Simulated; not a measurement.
# N4Pr4, PBE: a self-consistent calculation at fixed positions

Program: an electronic-structure code (development build), plane waves with its own PAW datasets. The cell is strained, with displaced atoms. It was generated, and needn't be a real material.

## Input

Lengths are in Å, energies in eV and positions fractional. Keys for the starting density, mixing and convergence are left out.

```yaml
crystal:
  lattice:
    - [-2.484173, -0.025047, 2.562657]
    - [2.469688, -5.152283, 2.598266]
    - [2.503274, 5.135775, 2.531665]
  atoms:
    - { symbol: "N", position: [0.919138, 0.00372, 0.005069] }
    - { symbol: "N", position: [0.935495, 0.498621, 0.46738] }
    - { symbol: "N", position: [0.526902, 1.6e-05, 0.467872] }
    - { symbol: "N", position: [0.478378, 0.520585, 0.990453] }
    - { symbol: Pr, position: [0.019703, 0.273506, 0.776797] }
    - { symbol: Pr, position: [0.064666, 0.75095, 0.225696] }
    - { symbol: Pr, position: [0.438069, 0.283776, 0.269386] }
    - { symbol: Pr, position: [0.573198, 0.747693, 0.768918] }
kpoints:
  mp_grid: { grid: [5, 3, 3], shift: [0.0, 0.0, 0.5] }
magnetization:
  spin_polarized: false
scf:
  occupations: { method: fermi_dirac }
  lower_state_search: "off"
hamiltonian:
  pseudopotentials: { kind: paw }
  xc: pbe
basis:
  ecutwfc: 420
```

## Result

- Free energy: -29282.7402 eV per cell, -3660.3425 eV per atom (its zero depends on the PAW datasets)
- Energy extrapolated to zero smearing: -29282.1295 eV per cell
- Valence electrons: 72
- k-points at the start of the run: 23
- Spin: not polarised

Electrons near each atom are the smooth valence density's integral over a sphere (radii in Å: N 1.02, Pr 1.40). The spheres may overlap, only waves up to 11 Å⁻¹ are summed, and the values aren't ionic charges.

| Atom | Electrons |
|---|---|
| N 1 | 4.80 |
| N 2 | 4.83 |
| N 3 | 4.67 |
| N 4 | 4.91 |
| Pr 5 | 10.51 |
| Pr 6 | 10.64 |
| Pr 7 | 10.60 |
| Pr 8 | 10.69 |

Long-wave Fourier components of the smooth valence density, as its integral over the cell times exp(-iG·r), in electrons:

| h k l | d, Å | Re | Im |
|---|---|---|---|
| 0 1 0 | 5.878 | -3.67 | 0.80 |
| 0 0 1 | 5.855 | 3.39 | -1.78 |
| 0 1 -1 | 5.144 | 0.07 | 2.65 |
| 0 1 1 | 3.571 | -0.06 | 1.99 |
| 1 0 0 | 3.567 | -0.09 | 0.47 |
| 0 2 -1 | 3.096 | -2.89 | 0.42 |
| 1 1 0 | 3.096 | -2.86 | 1.09 |
| 0 1 -2 | 3.086 | -1.48 | 1.40 |
| 1 0 1 | 3.070 | -4.17 | -0.35 |
| 1 0 -1 | 3.023 | 7.30 | -0.88 |
| 1 -1 0 | 3.005 | 3.12 | 2.78 |
| 1 1 -1 | 2.950 | -7.48 | 4.66 |
| 0 2 0 | 2.939 | -7.40 | 2.77 |
| 0 0 2 | 2.927 | -7.66 | 5.67 |

This state isn't known to be the ground state.
